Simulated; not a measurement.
# Dy2Fe2Si4, r2SCAN +U: a self-consistent calculation at fixed positions

Program: an electronic-structure code (development build), plane waves with its own PAW datasets. The cell is a known structure type with other elements put in, at an estimated volume. It was generated, and needn't be a real material.

## Input

Lengths are in Å, energies in eV and positions fractional. Keys for the starting density, mixing and convergence are left out.

```yaml
crystal:
  lattice:
    - [4.07177762, 0.0, 0.0]
    - [2.03588881, -8.4551647, 0.0]
    - [0.0, 0.0, -3.98543943]
  atoms:
    - { symbol: Dy, position: [0.1044, 0.7912, 0.75] }
    - { symbol: Dy, position: [0.8956, 0.2088, 0.25] }
    - { symbol: Fe, position: [0.7509, 0.4982, 0.75] }
    - { symbol: Fe, position: [0.2491, 0.5018, 0.25] }
    - { symbol: Si, position: [0.4646, 0.0708, 0.75] }
    - { symbol: Si, position: [0.5354, 0.9292, 0.25] }
    - { symbol: Si, position: [0.3195, 0.361, 0.75] }
    - { symbol: Si, position: [0.6805, 0.639, 0.25] }
kpoints:
  mp_grid: { grid: [5, 2, 5], shift: [0.0, 0.5, 0.0] }
magnetization:
  spin_polarized: false
scf:
  occupations: { method: cold, width: 0.0117 }
hamiltonian:
  pseudopotentials: { kind: paw }
  xc: r2scan
  hubbard:
    projectors: all-electron-ortho-atomic
    sites:
      - { species: Dy, l: f, u_eff: 4.81 }
      - { species: Fe, l: d, u_eff: 7.0 }
basis:
  ecutwfc: 500
```

## Result

- Free energy: -32744.4367 eV per cell, -4093.0546 eV per atom (its zero depends on the PAW datasets)
- Energy extrapolated to zero smearing: -32744.4367 eV per cell
- Valence electrons: 88
- k-points at the start of the run: 25 (the crystal's symmetry wasn't imposed)
- Spin: not polarised

Electrons near each atom are the smooth valence density's integral over a sphere (radii in Å: Dy 1.40, Fe 1.40, Si 1.40). The spheres may overlap, only waves up to 11 Å⁻¹ are summed, and the values aren't ionic charges.

| Atom | Electrons |
|---|---|
| Dy 1 | 17.95 |
| Dy 2 | 17.95 |
| Fe 3 | 16.02 |
| Fe 4 | 16.02 |
| Si 5 | 3.61 |
| Si 6 | 3.61 |
| Si 7 | 3.76 |
| Si 8 | 3.76 |

Eigenvalues of the Hubbard occupation matrices (for one spin):

- Dy 1 4f: 0.00 0.00 0.90 0.98 0.99 0.99 1.00
- Dy 2 4f: 0.00 0.00 0.90 0.98 0.99 0.99 1.00
- Fe 3 3d: 0.10 0.60 0.90 0.93 0.93
- Fe 4 3d: 0.10 0.60 0.90 0.93 0.93

Long-wave Fourier components of the smooth valence density, as its integral over the cell times exp(-iG·r), in electrons:

| h k l | d, Å | Re | Im |
|---|---|---|---|
| 0 1 0 | 8.455 | -19.3 | 0.00 |
| 0 2 0 | 4.228 | 1.91 | 0.00 |
| 0 0 1 | 3.985 | -0.03 | 0.00 |
| 1 0 0 | 3.959 | 18.5 | 0.00 |
| 1 1 0 | 3.959 | 18.5 | 0.00 |
| 0 1 1 | 3.605 | -23.2 | 0.00 |
| 0 1 -1 | 3.605 | 23.3 | 0.00 |
| 1 2 0 | 3.301 | -10.4 | 0.00 |
| 1 -1 0 | 3.301 | -10.3 | 0.00 |
| 0 2 1 | 2.900 | -13.2 | 0.00 |
| 0 2 -1 | 2.900 | 13.1 | 0.00 |
| 0 3 0 | 2.818 | -37.0 | 0.00 |
| 1 0 1 | 2.809 | -5.31 | 0.00 |
| 1 0 -1 | 2.809 | 5.57 | 0.00 |

This state isn't known to be the ground state.
